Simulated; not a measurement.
# MnAuSb, PBE0: a self-consistent calculation at fixed positions

Program: an electronic-structure code (development build), plane waves with its own PAW datasets. The cell is a known structure type with other elements put in, then strained and with its atoms displaced. It was generated, and needn't be a real material.

## Input

Lengths are in Å, energies in eV and positions fractional. Keys for the starting density, mixing and convergence are left out.

```yaml
crystal:
  lattice:
    - [-0.035248, 3.236852, 3.138745]
    - [3.088881, -0.020701, 3.124198]
    - [3.107131, 3.240555, -0.038951]
  atoms:
    - { symbol: Mn, position: [0.289583, 0.234907, 0.222324] }
    - { symbol: Au, position: [0.515361, 0.503201, 0.478758] }
    - { symbol: Sb, position: [0.014947, 0.009629, 0.990949] }
kpoints:
  mp_grid: { grid: [3, 3, 3], shift: [0, 0, 0] }
magnetization:
  spin_polarized: false
scf:
  occupations: { method: gaussian, width: 0.0948 }
hamiltonian:
  pseudopotentials: { kind: paw }
  xc: pbe0
basis:
  ecutwfc: 420
```

## Result

The hybrid ran on the mesh above. Its free energy and density were then corrected to a 5×5×5 mesh, by adding the change that a PBE run showed between the two meshes.

- Free energy: -23532.4480 eV per cell, -7844.1493 eV per atom (its zero depends on the PAW datasets)
- Valence electrons: 49
- k-points at the start of the run: 14
- Spin: not polarised

Electrons near each atom are the smooth valence density's integral over a sphere (radii in Å: Mn 1.40, Au 1.40, Sb 1.40). The spheres may overlap, only waves up to 11 Å⁻¹ are summed, and the values aren't ionic charges.

| Atom | Electrons |
|---|---|
| Mn 1 | 14.40 |
| Au 2 | 17.81 |
| Sb 3 | 13.11 |

Long-wave Fourier components of the smooth valence density, as its integral over the cell times exp(-iG·r), in electrons:

| h k l | d, Å | Re | Im |
|---|---|---|---|
| 0 0 1 | 3.685 | -1.23 | -12.6 |
| 1 0 0 | 3.679 | -6.18 | -10.9 |
| 0 1 0 | 3.655 | -2.24 | -11.8 |
| 1 1 1 | 3.624 | -3.60 | 10.3 |
| 1 0 1 | 3.249 | 11.0 | 0.94 |
| 1 1 0 | 3.151 | 10.6 | -1.19 |
| 0 1 1 | 3.115 | 10.9 | -1.51 |
| 0 1 -1 | 2.271 | 23.6 | -2.77 |
| 1 -1 0 | 2.255 | 23.1 | -3.70 |
| 2 1 1 | 2.253 | 23.1 | -3.83 |
| 1 1 2 | 2.243 | 23.2 | 2.61 |
| 1 0 -1 | 2.234 | 22.3 | -6.33 |
| 1 2 1 | 2.196 | 22.8 | -0.11 |
| 1 0 2 | 1.950 | -1.76 | 6.14 |

This state isn't known to be the ground state.
